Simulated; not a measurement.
# Sn2, a composed functional: a self-consistent calculation at fixed positions

Program: an electronic-structure code (development build), plane waves with its own PAW datasets. The cell matches entry 9008570 of the Crystallography Open Database, at 0.966 times its volume per atom.

## Input

Lengths are in Å, energies in eV and positions fractional. Keys for the starting density, mixing and convergence are left out.

```yaml
crystal:
  lattice:
    - [-2.87678877, 2.87678877, 1.56940377]
    - [2.87678877, -2.87678877, 1.56940377]
    - [2.87678877, 2.87678877, -1.56940377]
  atoms:
    - { symbol: Sn, position: [0.0, 0.0, 0.0] }
    - { symbol: Sn, position: [0.75, 0.25, 0.5] }
kpoints:
  mp_grid: { grid: [6, 6, 5], shift: [0.5, 0.5, 0.5] }
magnetization:
  spin_polarized: false
scf:
  occupations: { method: fermi_dirac }
  lower_state_search: "off"
hamiltonian:
  pseudopotentials: { kind: paw }
  xc: { exchange: { rpw86: 0.19, rpbe: 0.81 }, correlation: pbe }
basis:
  ecutwfc: 420
```

## Result

- Free energy: -12080.7775 eV per cell, -6040.3887 eV per atom (its zero depends on the PAW datasets)
- Energy extrapolated to zero smearing: -12080.7649 eV per cell
- Valence electrons: 28
- k-points at the start of the run: 54
- Spin: not polarised

Electrons near each atom are the smooth valence density's integral over a sphere (radii in Å: Sn 1.40). The spheres may overlap, only waves up to 11 Å⁻¹ are summed, and the values aren't ionic charges.

| Atom | Electrons |
|---|---|
| Sn 1 | 12.24 |
| Sn 2 | 12.24 |

Long-wave Fourier components of the smooth valence density, as its integral over the cell times exp(-iG·r), in electrons:

| h k l | d, Å | Re | Im |
|---|---|---|---|
| 1 -1 -1 | 2.877 | 15.6 | 0.00 |
| 1 -1 1 | 2.877 | 15.6 | 0.00 |
| 1 0 -1 | 2.755 | 7.53 | -7.53 |
| 0 1 0 | 2.755 | 7.54 | -7.54 |
| 0 1 -1 | 2.755 | 7.53 | 7.53 |
| 1 0 0 | 2.755 | 7.54 | 7.54 |
| 2 -2 0 | 2.034 | 10.6 | 0.00 |
| 0 0 2 | 2.034 | 10.6 | 0.00 |
| 2 -1 0 | 1.990 | 5.14 | -5.14 |
| 2 -1 -1 | 1.990 | 5.14 | 5.14 |
| 0 1 1 | 1.990 | 5.14 | 5.14 |
| 0 1 -2 | 1.990 | 5.14 | -5.14 |
| 1 0 -2 | 1.990 | 5.14 | 5.14 |
| 1 -2 0 | 1.990 | 5.14 | -5.14 |

This state isn't known to be the ground state.
